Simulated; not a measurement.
# Rh3BZn, PBE: a self-consistent calculation at fixed positions

Program: an electronic-structure code (development build), plane waves with its own PAW datasets. The cell is a known structure type with other elements put in, at an estimated volume. It was generated, and needn't be a real material.

## Input

Lengths are in Å, energies in eV and positions fractional. Keys for the starting density, mixing and convergence are left out.

```yaml
crystal:
  lattice:
    - [3.952712, 0.0, 0.0]
    - [0.0, 3.952712, 0.0]
    - [0.0, 0.0, 3.952712]
  atoms:
    - { symbol: Rh, position: [0.0, 0.5, 0.5] }
    - { symbol: Rh, position: [0.5, 0.0, 0.5] }
    - { symbol: Rh, position: [0.5, 0.5, 0.0] }
    - { symbol: B, position: [0.5, 0.5, 0.5] }
    - { symbol: Zn, position: [0.0, 0.0, 0.0] }
kpoints:
  mp_grid: { grid: [5, 5, 5], shift: [0.0, 0.0, 0.0] }
magnetization:
  spin_polarized: false
scf:
  occupations: { method: fermi_dirac, width: 0.0354 }
  lower_state_search: "off"
hamiltonian:
  pseudopotentials: { kind: paw }
  xc: pbe
basis:
  ecutwfc: 420
```

## Result

- Free energy: -22684.3425 eV per cell, -4536.8685 eV per atom (its zero depends on the PAW datasets)
- Energy extrapolated to zero smearing: -22684.3259 eV per cell
- Valence electrons: 66
- k-points at the start of the run: 10
- Spin: not polarised

Electrons near each atom are the smooth valence density's integral over a sphere (radii in Å: Rh 1.40, B 1.15, Zn 1.40). The spheres may overlap, only waves up to 11 Å⁻¹ are summed, and the values aren't ionic charges.

| Atom | Electrons |
|---|---|
| Rh 1 | 16.67 |
| Rh 2 | 16.67 |
| Rh 3 | 16.67 |
| B 4 | 4.16 |
| Zn 5 | 11.29 |

Long-wave Fourier components of the smooth valence density, as its integral over the cell times exp(-iG·r), in electrons:

| h k l | d, Å | Re | Im |
|---|---|---|---|
| 0 0 1 | 3.953 | -5.18 | 0.00 |
| 0 1 0 | 3.953 | -5.18 | 0.00 |
| 1 0 0 | 3.953 | -5.18 | 0.00 |
| 0 1 1 | 2.795 | -0.71 | 0.00 |
| 0 1 -1 | 2.795 | -0.71 | 0.00 |
| 1 0 1 | 2.795 | -0.71 | 0.00 |
| 1 0 -1 | 2.795 | -0.71 | 0.00 |
| 1 1 0 | 2.795 | -0.71 | 0.00 |
| 1 -1 0 | 2.795 | -0.71 | 0.00 |
| 1 1 1 | 2.282 | 30.3 | 0.00 |
| 1 1 -1 | 2.282 | 30.3 | 0.00 |
| 1 -1 1 | 2.282 | 30.3 | 0.00 |
| 1 -1 -1 | 2.282 | 30.3 | 0.00 |
| 0 0 2 | 1.976 | 26.4 | 0.00 |

This state isn't known to be the ground state.
